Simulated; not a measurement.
# V2P2, r2SCAN with spin-orbit coupling: a self-consistent calculation at fixed positions

Program: an electronic-structure code (development build), plane waves with its own PAW datasets. The cell is strained, with displaced atoms. It was generated, and needn't be a real material.

## Input

Lengths are in Å, energies in eV and positions fractional. Keys for the starting density, mixing and convergence are left out.

```yaml
crystal:
  lattice:
    - [1.598716, 2.861043, -0.029691]
    - [-1.589511, 2.855728, 0.010473]
    - [-0.07856, -0.021702, 6.29434]
  atoms:
    - { symbol: V, position: [0.00544, 0.971214, 0.977991], spin: 2, spin_axis: [-0.01248, -0.00345, 0.99992] }
    - { symbol: V, position: [0.050332, 0.947765, 0.498728], spin: 2, spin_axis: [-0.01248, -0.00345, 0.99992] }
    - { symbol: P, position: [0.339042, 0.385966, 0.247615] }
    - { symbol: P, position: [0.670526, 0.648153, 0.734318] }
kpoints:
  mp_grid: { grid: [6, 6, 3], shift: [0.0, 0.5, 0.5] }
magnetization:
  noncollinear: true
  spin_orbit: true
scf:
  occupations: { method: fermi_dirac }
hamiltonian:
  pseudopotentials: { kind: paw_fr }
  xc: r2scan
basis:
  ecutwfc: 500
```

## Result

- Free energy: -7353.1585 eV per cell, -1838.2896 eV per atom (its zero depends on the PAW datasets)
- Energy extrapolated to zero smearing: -7353.1173 eV per cell
- Valence electrons: 36
- k-points at the start of the run: 108
- Spin: spinor wavefunctions
- Total spin moment of the cell: about (0.0, 0.0, 0.1) μB

Electrons near each atom are the smooth valence density's integral over a sphere (radii in Å: V 1.40, P 1.39). The spheres may overlap, only waves up to 11 Å⁻¹ are summed, and the values aren't ionic charges. The spin moments are the program's own, under a smooth weight round each atom that overlaps its neighbours', so an atom can show some of a neighbour's spin and they needn't add up to the total.

| Atom | Electrons | Spin moment (x, y, z), μB |
|---|---|---|
| V 1 | 12.38 | -0.01, 0.00, 0.37 |
| V 2 | 12.57 | 0.00, 0.00, -0.27 |
| P 3 | 4.86 | 0.00, 0.00, -0.01 |
| P 4 | 5.04 | 0.00, 0.00, -0.01 |

Long-wave Fourier components of the smooth valence density, as the integral over the cell of the density times exp(-iG·r), in electrons:

| h k l | d, Å | Re | Im |
|---|---|---|---|
| 0 0 1 | 6.293 | -0.45 | 1.49 |
| 0 0 2 | 3.146 | 12.9 | 2.05 |
| 1 1 0 | 2.858 | 15.1 | 1.41 |
| 1 0 0 | 2.788 | 13.8 | -2.70 |
| 0 1 0 | 2.780 | 13.1 | 4.24 |
| 1 1 -1 | 2.609 | -2.33 | 0.51 |
| 1 1 1 | 2.596 | 2.05 | 1.75 |
| 1 0 -1 | 2.573 | 2.35 | 0.94 |
| 0 1 1 | 2.561 | -1.58 | 0.00 |
| 0 1 -1 | 2.526 | 1.97 | -2.31 |
| 1 0 1 | 2.525 | -1.55 | 2.91 |
| 1 1 -2 | 2.123 | 12.4 | -0.88 |
| 1 0 -2 | 2.113 | 11.8 | -3.90 |
| 1 1 2 | 2.109 | 11.6 | 2.63 |

This state isn't known to be the ground state.
